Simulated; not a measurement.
# Au2Zr6, a composed functional: a self-consistent calculation at fixed positions

Program: an electronic-structure code (development build), plane waves with its own PAW datasets. The cell matches entry 1510331 of the Crystallography Open Database, at 0.988 times its volume per atom.

## Input

Lengths are in Å, energies in eV and positions fractional. Keys for the starting density, mixing and convergence are left out.

```yaml
crystal:
  lattice:
    - [5.463159, 0.0, 0.0]
    - [0.0, 5.463159, 0.0]
    - [0.0, 0.0, 5.463159]
  atoms:
    - { symbol: Au, position: [0.0, 0.0, 0.0] }
    - { symbol: Au, position: [0.5, 0.5, 0.5] }
    - { symbol: Zr, position: [0.25, 0.0, 0.5] }
    - { symbol: Zr, position: [0.5, 0.75, 0.0] }
    - { symbol: Zr, position: [0.75, 0.0, 0.5] }
    - { symbol: Zr, position: [0.5, 0.25, 0.0] }
    - { symbol: Zr, position: [0.0, 0.5, 0.75] }
    - { symbol: Zr, position: [0.0, 0.5, 0.25] }
kpoints:
  mp_grid: { grid: [4, 4, 4], shift: [0.0, 0.0, 0.0] }
magnetization:
  spin_polarized: false
scf:
  occupations: { method: fermi_dirac }
  lower_state_search: "off"
hamiltonian:
  pseudopotentials: { kind: paw }
  xc: { exchange: r2scan, correlation: pbesol }
basis:
  ecutwfc: 500
```

## Result

- Free energy: -51569.0528 eV per cell, -6446.1316 eV per atom (its zero depends on the PAW datasets)
- Energy extrapolated to zero smearing: -51568.9215 eV per cell
- Valence electrons: 110
- k-points at the start of the run: 10
- Spin: not polarised

Electrons near each atom are the smooth valence density's integral over a sphere (radii in Å: Au 1.40, Zr 1.40). The spheres may overlap, only waves up to 11 Å⁻¹ are summed, and the values aren't ionic charges.

| Atom | Electrons |
|---|---|
| Au 1 | 18.03 |
| Au 2 | 18.03 |
| Zr 3 | 10.15 |
| Zr 4 | 10.15 |
| Zr 5 | 10.15 |
| Zr 6 | 10.15 |
| Zr 7 | 10.15 |
| Zr 8 | 10.15 |

Long-wave Fourier components of the smooth valence density, as its integral over the cell times exp(-iG·r), in electrons:

| h k l | d, Å | Re | Im |
|---|---|---|---|
| 0 1 1 | 3.863 | 12.9 | 0.00 |
| 0 1 -1 | 3.863 | 12.9 | 0.00 |
| 1 0 1 | 3.863 | 12.9 | 0.00 |
| 1 0 -1 | 3.863 | 12.9 | 0.00 |
| 1 1 0 | 3.863 | 12.9 | 0.00 |
| 1 -1 0 | 3.863 | 12.9 | 0.00 |
| 0 0 2 | 2.732 | 32.4 | 0.00 |
| 0 2 0 | 2.732 | 32.4 | 0.00 |
| 2 0 0 | 2.732 | 32.4 | 0.00 |
| 0 1 2 | 2.443 | 17.7 | 0.00 |
| 0 1 -2 | 2.443 | 17.7 | 0.00 |
| 0 2 1 | 2.443 | -17.7 | 0.00 |
| 0 2 -1 | 2.443 | -17.7 | 0.00 |
| 1 0 2 | 2.443 | -17.7 | 0.00 |

This state isn't known to be the ground state.
